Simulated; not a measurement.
# ISi2Os2, LDA: a self-consistent calculation at fixed positions

Program: an electronic-structure code (development build), plane waves with its own PAW datasets. The cell is a known structure type with other elements put in, at an estimated volume. It was generated, and needn't be a real material.

## Input

Lengths are in Å, energies in eV and positions fractional. Keys for the starting density, mixing and convergence are left out.

```yaml
crystal:
  lattice:
    - [0.0, 4.36628106, 0.0]
    - [4.36628106, 0.0, 0.0]
    - [2.18314053, 2.18314053, -5.10619378]
  atoms:
    - { symbol: I, position: [0.0, 0.0, 0.0] }
    - { symbol: Si, position: [0.3726, 0.3726, 0.2548] }
    - { symbol: Si, position: [0.6274, 0.6274, 0.7452] }
    - { symbol: Os, position: [0.75, 0.25, 0.5], spin: 2, spin_axis: [-0.19552, -0.92051, -0.33829] }
    - { symbol: Os, position: [0.25, 0.75, 0.5], spin: 2, spin_axis: [0.74568, 0.37917, 0.54791] }
kpoints:
  mp_grid: { grid: [5, 5, 4], shift: [0.0, 0.0, 0.0] }
magnetization:
  noncollinear: true
  spin_orbit: false
scf:
  occupations: { method: fermi_dirac, width: 0.0286 }
hamiltonian:
  pseudopotentials: { kind: paw }
  xc: lda
basis:
  ecutwfc: 420
```

## Result

- Free energy: -30807.6407 eV per cell, -6161.5281 eV per atom (its zero depends on the PAW datasets)
- Energy extrapolated to zero smearing: -30807.6371 eV per cell
- Valence electrons: 57
- k-points at the start of the run: 33
- Spin: spinor wavefunctions, with every site's spin moment under 0.01 μB

Electrons near each atom are the smooth valence density's integral over a sphere (radii in Å: I 1.40, Si 1.40, Os 1.40). The spheres may overlap, only waves up to 11 Å⁻¹ are summed, and the values aren't ionic charges.

| Atom | Electrons |
|---|---|
| I 1 | 14.91 |
| Si 2 | 3.56 |
| Si 3 | 3.56 |
| Os 4 | 14.77 |
| Os 5 | 14.77 |

Long-wave Fourier components of the smooth valence density, as its integral over the cell times exp(-iG·r), in electrons:

| h k l | d, Å | Re | Im |
|---|---|---|---|
| 0 0 1 | 5.106 | -12.3 | 0.00 |
| 0 1 0 | 4.015 | 9.61 | 0.00 |
| 0 1 1 | 4.015 | 9.61 | 0.00 |
| 1 0 0 | 4.015 | 9.61 | 0.00 |
| 1 0 1 | 4.015 | 9.61 | 0.00 |
| 1 1 1 | 3.087 | -6.17 | 0.00 |
| 1 -1 0 | 3.087 | -6.16 | 0.00 |
| 0 1 2 | 2.685 | 10.2 | 0.00 |
| 0 1 -1 | 2.685 | 10.2 | 0.00 |
| 1 0 2 | 2.685 | 10.2 | 0.00 |
| 1 0 -1 | 2.685 | 10.2 | 0.00 |
| 1 1 0 | 2.642 | 24.5 | 0.00 |
| 1 1 2 | 2.642 | 24.5 | 0.00 |
| 1 -1 1 | 2.642 | 24.5 | 0.00 |

This state isn't known to be the ground state.
